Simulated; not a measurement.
# AuCrS2, r2SCAN: a self-consistent calculation at fixed positions

Program: an electronic-structure code (development build), plane waves with its own PAW datasets. The cell is a known structure type with other elements put in, at an estimated volume. It was generated, and needn't be a real material.

## Input

Lengths are in Å, energies in eV and positions fractional. Keys for the starting density, mixing and convergence are left out.

```yaml
crystal:
  lattice:
    - [1.76088161, 3.04993353, 0.0]
    - [-1.76088161, 3.04993353, 0.0]
    - [-1.76088161, 1.01664079, 6.86975]
  atoms:
    - { symbol: Au, position: [0.1527, 0.6946, 0.4581] }
    - { symbol: Cr, position: [0.0, 0.0, 0.0] }
    - { symbol: S, position: [0.2703, 0.4594, 0.8109] }
    - { symbol: S, position: [0.7324, 0.5352, 0.1972] }
kpoints:
  mp_grid: { grid: [6, 6, 3], shift: [0.0, 0.5, 0.5] }
magnetization:
  spin_polarized: false
scf:
  occupations: { method: fermi_dirac }
  lower_state_search: "off"
hamiltonian:
  pseudopotentials: { kind: paw }
  xc: r2scan
basis:
  ecutwfc: 500
```

## Result

- Free energy: -18358.1486 eV per cell, -4589.5371 eV per atom (its zero depends on the PAW datasets)
- Energy extrapolated to zero smearing: -18358.0499 eV per cell
- Valence electrons: 45
- k-points at the start of the run: 33
- Spin: not polarised

Electrons near each atom are the smooth valence density's integral over a sphere (radii in Å: Au 1.40, Cr 1.40, S 1.32). The spheres may overlap, only waves up to 11 Å⁻¹ are summed, and the values aren't ionic charges.

| Atom | Electrons |
|---|---|
| Au 1 | 17.74 |
| Cr 2 | 13.38 |
| S 3 | 5.43 |
| S 4 | 5.42 |

Long-wave Fourier components of the smooth valence density, as its integral over the cell times exp(-iG·r), in electrons:

| h k l | d, Å | Re | Im |
|---|---|---|---|
| 0 0 1 | 6.870 | -0.27 | -4.52 |
| 0 0 2 | 3.435 | 16.6 | 6.79 |
| 0 1 1 | 3.017 | 15.5 | -9.61 |
| 1 0 0 | 3.017 | 15.5 | -9.61 |
| 1 1 0 | 3.017 | 15.5 | 9.61 |
| 0 1 0 | 2.925 | 0.47 | 10.7 |
| 1 0 -1 | 2.925 | 0.47 | 10.7 |
| 1 1 1 | 2.925 | 0.47 | -10.7 |
| 0 1 2 | 2.625 | 4.06 | 6.51 |
| 1 0 1 | 2.625 | 4.06 | 6.51 |
| 1 1 -1 | 2.625 | 4.06 | -6.51 |
| 0 1 -1 | 2.452 | 6.91 | -9.60 |
| 1 0 -2 | 2.452 | 6.91 | -9.60 |
| 1 1 2 | 2.452 | 6.91 | 9.60 |

This state isn't known to be the ground state.
